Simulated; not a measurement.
# F4Ge, r2SCAN: a self-consistent calculation at fixed positions

Program: an electronic-structure code (development build), plane waves with its own PAW datasets. The cell matches entry 1530188 of the Crystallography Open Database, at 1.039 times its volume per atom.

## Input

Lengths are in Å, energies in eV and positions fractional. Keys for the starting density, mixing and convergence are left out.

```yaml
crystal:
  lattice:
    - [-2.778078, 2.778078, 2.778078]
    - [2.778078, -2.778078, 2.778078]
    - [2.778078, 2.778078, -2.778078]
  atoms:
    - { symbol: F, position: [0.3496, 0.3496, 0.3496] }
    - { symbol: F, position: [0.6504, 0.0, 0.0] }
    - { symbol: F, position: [0.0, 0.0, 0.6504] }
    - { symbol: F, position: [0.0, 0.6504, 0.0] }
    - { symbol: Ge, position: [0.0, 0.0, 0.0] }
kpoints:
  mp_grid: { grid: [5, 5, 5], shift: [0.0, 0.0, 0.0] }
magnetization:
  spin_polarized: false
scf:
  occupations: { method: gaussian, width: 0.1007 }
  lower_state_search: "off"
hamiltonian:
  pseudopotentials: { kind: paw }
  xc: r2scan
basis:
  ecutwfc: 500
```

## Result

- Free energy: -7542.9465 eV per cell, -1508.5893 eV per atom (its zero depends on the PAW datasets)
- Energy extrapolated to zero smearing: -7542.9465 eV per cell
- Valence electrons: 42
- k-points at the start of the run: 10
- Spin: not polarised

Electrons near each atom are the smooth valence density's integral over a sphere (radii in Å: F 0.96, Ge 1.40). The spheres may overlap, only waves up to 11 Å⁻¹ are summed, and the values aren't ionic charges.

| Atom | Electrons |
|---|---|
| F 1 | 6.79 |
| F 2 | 6.79 |
| F 3 | 6.79 |
| F 4 | 6.79 |
| Ge 5 | 15.79 |

Long-wave Fourier components of the smooth valence density, as its integral over the cell times exp(-iG·r), in electrons:

| h k l | d, Å | Re | Im |
|---|---|---|---|
| 0 0 1 | 3.929 | 15.6 | 0.00 |
| 0 1 0 | 3.929 | 15.6 | 0.00 |
| 0 1 -1 | 3.929 | 15.6 | 0.00 |
| 1 0 0 | 3.929 | 15.6 | 0.00 |
| 1 0 -1 | 3.929 | 15.6 | 0.00 |
| 1 -1 0 | 3.929 | 15.6 | 0.00 |
| 1 -1 -1 | 2.778 | -3.15 | 0.00 |
| 1 1 -1 | 2.778 | -3.15 | 0.00 |
| 1 -1 1 | 2.778 | -3.15 | 0.00 |
| 0 2 -1 | 2.268 | 5.86 | -11.7 |
| 1 1 -2 | 2.268 | 5.86 | 11.7 |
| 2 0 -1 | 2.268 | 5.86 | -11.7 |
| 2 -1 0 | 2.268 | 5.86 | -11.7 |
| 2 -1 -1 | 2.268 | 5.86 | -11.7 |

This state isn't known to be the ground state.
